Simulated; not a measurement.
# Mg2In2, r2SCAN: a self-consistent calculation at fixed positions

Program: an electronic-structure code (development build), plane waves with its own PAW datasets. The cell is a known structure type with other elements put in, at an estimated volume. It was generated, and needn't be a real material.

## Input

Lengths are in Å, energies in eV and positions fractional. Keys for the starting density, mixing and convergence are left out.

```yaml
crystal:
  lattice:
    - [2.02042, 3.49947, 0.0]
    - [-2.02042, 3.49947, 0.0]
    - [0.0, 0.0, 5.716064]
  atoms:
    - { symbol: Mg, position: [0.0, 0.0, 0.0] }
    - { symbol: Mg, position: [0.0, 0.0, 0.5] }
    - { symbol: In, position: [0.3333, 0.3334, 0.25] }
    - { symbol: In, position: [0.6666, 0.6667, 0.75] }
kpoints:
  mp_grid: { grid: [5, 5, 3], shift: [0.0, 0.0, 0.0] }
magnetization:
  spin_polarized: false
scf:
  occupations: { method: tetrahedron }
  lower_state_search: "off"
hamiltonian:
  pseudopotentials: { kind: paw }
  xc: r2scan
basis:
  ecutwfc: 500
```

## Result

- Free energy: -15075.0969 eV per cell, -3768.7742 eV per atom (its zero depends on the PAW datasets)
- Valence electrons: 46
- k-points at the start of the run: 18
- Spin: not polarised

Electrons near each atom are the smooth valence density's integral over a sphere (radii in Å: Mg 1.40, In 1.40). The spheres may overlap, only waves up to 11 Å⁻¹ are summed, and the values aren't ionic charges.

| Atom | Electrons |
|---|---|
| Mg 1 | 9.25 |
| Mg 2 | 9.25 |
| In 3 | 11.65 |
| In 4 | 11.65 |

Long-wave Fourier components of the smooth valence density, as the integral over the cell of the density times exp(-iG·r), in electrons:

| h k l | d, Å | Re | Im |
|---|---|---|---|
| 0 1 0 | 3.499 | 6.60 | 0.00 |
| 1 0 0 | 3.499 | 6.60 | 0.00 |
| 1 1 0 | 3.499 | 6.60 | 0.00 |
| 0 1 1 | 2.985 | -13.0 | 0.00 |
| 0 1 -1 | 2.985 | 13.0 | 0.00 |
| 1 0 1 | 2.985 | -13.0 | 0.00 |
| 1 0 -1 | 2.985 | 13.0 | 0.00 |
| 1 1 1 | 2.985 | 13.0 | 0.00 |
| 1 1 -1 | 2.985 | -13.0 | 0.00 |
| 0 0 2 | 2.858 | -0.72 | 0.00 |
| 0 1 2 | 2.214 | 17.5 | 0.00 |
| 0 1 -2 | 2.214 | 17.5 | 0.00 |
| 1 0 2 | 2.214 | 17.5 | 0.00 |
| 1 0 -2 | 2.214 | 17.5 | 0.00 |

This state isn't known to be the ground state.
